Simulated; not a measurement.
# H3CaEu, PBE: a self-consistent calculation at fixed positions

Program: an electronic-structure code (development build), plane waves with its own PAW datasets. The cell is a known structure type with other elements put in, then strained and with its atoms displaced. It was generated, and needn't be a real material.

## Input

Lengths are in Å, energies in eV and positions fractional. Keys for the starting density, mixing and convergence are left out.

```yaml
crystal:
  lattice:
    - [4.097269, 0.03776, 0.01579]
    - [0.03776, 4.199867, -0.016738]
    - [0.01579, -0.016738, 4.129761]
  atoms:
    - { symbol: H, position: [0.499101, 0.98045, 0.022447] }
    - { symbol: H, position: [0.995183, 0.497998, 0.001318] }
    - { symbol: H, position: [0.012356, 0.021334, 0.520299] }
    - { symbol: Ca, position: [0.993406, 0.003418, 0.996371] }
    - { symbol: Eu, position: [0.496408, 0.496175, 0.514064] }
kpoints:
  mp_grid: { grid: [5, 4, 4], shift: [0.0, 0.5, 0.0] }
magnetization:
  spin_polarized: false
scf:
  occupations: { method: fermi_dirac }
  lower_state_search: "off"
hamiltonian:
  pseudopotentials: { kind: paw }
  xc: pbe
basis:
  ecutwfc: 420
```

## Result

- Free energy: -10625.5021 eV per cell, -2125.1004 eV per atom (its zero depends on the PAW datasets)
- Energy extrapolated to zero smearing: -10625.0836 eV per cell
- Valence electrons: 30
- k-points at the start of the run: 40
- Spin: not polarised

Electrons near each atom are the smooth valence density's integral over a sphere (radii in Å: H 0.66, Ca 1.40, Eu 1.40). The spheres may overlap, only waves up to 11 Å⁻¹ are summed, and the values aren't ionic charges.

| Atom | Electrons |
|---|---|
| H 1 | 0.66 |
| H 2 | 0.65 |
| H 3 | 0.66 |
| Ca 4 | 8.76 |
| Eu 5 | 14.71 |

Long-wave Fourier components of the smooth valence density, as its integral over the cell times exp(-iG·r), in electrons:

| h k l | d, Å | Re | Im |
|---|---|---|---|
| 0 1 0 | 4.199 | -4.20 | -0.47 |
| 0 0 1 | 4.130 | -4.11 | 1.22 |
| 1 0 0 | 4.097 | -4.14 | -0.03 |
| 1 1 0 | 2.959 | 14.3 | 0.26 |
| 0 1 -1 | 2.956 | 14.3 | 1.03 |
| 0 1 1 | 2.933 | 14.3 | -0.42 |
| 1 0 1 | 2.920 | 14.2 | 0.01 |
| 1 -1 0 | 2.906 | 14.1 | 0.45 |
| 1 0 -1 | 2.897 | 14.0 | 1.02 |
| 1 1 -1 | 2.406 | -4.90 | -1.19 |
| 1 1 1 | 2.405 | -4.96 | 0.71 |
| 1 -1 1 | 2.389 | -4.92 | 1.26 |
| 1 -1 -1 | 2.364 | -4.85 | -0.61 |
| 0 2 0 | 2.100 | 11.9 | 0.15 |

This state isn't known to be the ground state.
